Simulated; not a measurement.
# P2K6, r2SCAN: a self-consistent calculation at fixed positions

Program: an electronic-structure code (development build), plane waves with its own PAW datasets. The cell is a slab in vacuum. It was generated, and needn't be a real material.

## Input

Lengths are in Å, energies in eV and positions fractional. Keys for the starting density, mixing and convergence are left out.

```yaml
crystal:
  lattice:
    - [5.798459, 0.0, 0.0]
    - [2.68244, 11.048471, 0.0]
    - [0.0, 0.0, 20.76098496]
  atoms:
    - { symbol: P, position: [0.425641, 0.307546, 0.44246711] }
    - { symbol: P, position: [0.722167, 0.767284, 0.40942181] }
    - { symbol: K, position: [0.688947, 0.769941, 0.59029367] }
    - { symbol: K, position: [0.969616, 0.230008, 0.55063532] }
    - { symbol: K, position: [0.562461, 0.029307, 0.51623563] }
    - { symbol: K, position: [0.833253, 0.499349, 0.48394407] }
    - { symbol: K, position: [0.374969, 0.432877, 0.59057819] }
    - { symbol: K, position: [0.166663, 0.838305, 0.47930686] }
kpoints:
  mp_grid: { grid: [3, 2, 1], shift: [0.5, 0.5, 0.0] }
magnetization:
  spin_polarized: false
scf:
  occupations: { method: methfessel_paxton, width: 0.2599 }
  lower_state_search: "off"
hamiltonian:
  pseudopotentials: { kind: paw }
  xc: r2scan
efield:
  axis: 3
  dipole_correction: true
basis:
  ecutwfc: 500
```

## Result

- Free energy: -10768.4342 eV per cell, -1346.0543 eV per atom (its zero depends on the PAW datasets)
- Energy extrapolated to zero smearing: -10768.4147 eV per cell
- Valence electrons: 64
- k-points at the start of the run: 3
- Spin: not polarised

Electrons near each atom are the smooth valence density's integral over a sphere (radii in Å: P 1.39, K 1.40). The spheres may overlap, only waves up to 11 Å⁻¹ are summed, and the values aren't ionic charges.

| Atom | Electrons |
|---|---|
| P 1 | 3.97 |
| P 2 | 3.98 |
| K 3 | 7.82 |
| K 4 | 7.82 |
| K 5 | 7.83 |
| K 6 | 7.82 |
| K 7 | 7.83 |
| K 8 | 7.83 |

Long-wave Fourier components of the smooth valence density, as its integral over the cell times exp(-iG·r), in electrons:

| h k l | d, Å | Re | Im |
|---|---|---|---|
| 0 0 1 | 20.761 | -58.3 | 6.46 |
| 0 1 0 | 11.049 | -2.51 | 2.41 |
| 0 0 2 | 10.380 | 43.7 | -10.3 |
| 0 1 1 | 9.753 | 3.51 | -3.24 |
| 0 1 -1 | 9.753 | -0.46 | 0.23 |
| 0 1 2 | 7.565 | -2.75 | 1.70 |
| 0 1 -2 | 7.565 | 4.71 | -2.95 |
| 0 0 3 | 6.920 | -25.8 | 10.5 |
| 0 1 3 | 5.865 | 1.19 | 1.38 |
| 0 1 -3 | 5.865 | -9.03 | 3.87 |
| 1 0 0 | 5.635 | -4.49 | 7.83 |
| 1 1 0 | 5.581 | -8.97 | -0.71 |
| 0 2 0 | 5.524 | -5.37 | 12.7 |
| 1 0 1 | 5.438 | 3.02 | -8.77 |

This state isn't known to be the ground state.
